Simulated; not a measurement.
# BRh3Tb, a composed functional +U: a self-consistent calculation at fixed positions

Program: an electronic-structure code (development build), plane waves with its own PAW datasets. The cell is a known structure type with other elements put in, at an estimated volume. It was generated, and needn't be a real material.

## Input

Lengths are in Å, energies in eV and positions fractional. Keys for the starting density, mixing and convergence are left out.

```yaml
crystal:
  lattice:
    - [4.140905, 0.0, 0.0]
    - [0.0, 4.140905, 0.0]
    - [0.0, 0.0, 4.140905]
  atoms:
    - { symbol: B, position: [0.5, 0.5, 0.5] }
    - { symbol: Rh, position: [0.0, 0.5, 0.5] }
    - { symbol: Rh, position: [0.5, 0.0, 0.5] }
    - { symbol: Rh, position: [0.5, 0.5, 0.0] }
    - { symbol: Tb, position: [0.0, 0.0, 0.0] }
kpoints:
  mp_grid: { grid: [4, 4, 4], shift: [0.0, 0.0, 0.0] }
magnetization:
  spin_polarized: false
scf:
  occupations: { method: fermi_dirac }
hamiltonian:
  pseudopotentials: { kind: paw }
  xc: { exchange: r2scan, correlation: pbesol }
  hubbard:
    projectors: all-electron-ortho-atomic
    sites: [{ species: Tb, l: f, u: 3.28, j: 0.81 }]
basis:
  ecutwfc: 500
```

## Result

- Free energy: -29394.3005 eV per cell, -5878.8601 eV per atom (its zero depends on the PAW datasets)
- Energy extrapolated to zero smearing: -29394.2672 eV per cell
- Valence electrons: 73
- k-points at the start of the run: 36 (the crystal's symmetry wasn't imposed)
- Spin: not polarised

Electrons near each atom are the smooth valence density's integral over a sphere (radii in Å: B 1.15, Rh 1.40, Tb 1.40). The spheres may overlap, only waves up to 11 Å⁻¹ are summed, and the values aren't ionic charges.

| Atom | Electrons |
|---|---|
| B 1 | 3.54 |
| Rh 2 | 16.61 |
| Rh 3 | 16.61 |
| Rh 4 | 16.61 |
| Tb 5 | 16.88 |

Eigenvalues of the Hubbard occupation matrices (for one spin):

- Tb 5 4f: 0.02 0.02 0.02 1.00 1.00 1.00 1.00

Long-wave Fourier components of the smooth valence density, as its integral over the cell times exp(-iG·r), in electrons:

| h k l | d, Å | Re | Im |
|---|---|---|---|
| 0 0 1 | 4.141 | -1.05 | 0.00 |
| 0 1 0 | 4.141 | -1.05 | 0.00 |
| 1 0 0 | 4.141 | -1.05 | 0.00 |
| 0 1 1 | 2.928 | 2.04 | 0.00 |
| 0 1 -1 | 2.928 | 2.04 | 0.00 |
| 1 0 1 | 2.928 | 2.04 | 0.00 |
| 1 0 -1 | 2.928 | 2.04 | 0.00 |
| 1 1 0 | 2.928 | 2.04 | 0.00 |
| 1 -1 0 | 2.928 | 2.04 | 0.00 |
| 1 1 1 | 2.391 | 34.0 | 0.00 |
| 1 1 -1 | 2.391 | 34.0 | 0.00 |
| 1 -1 1 | 2.391 | 34.0 | 0.00 |
| 1 -1 -1 | 2.391 | 34.0 | 0.00 |
| 0 0 2 | 2.071 | 29.6 | 0.00 |

This state isn't known to be the ground state.
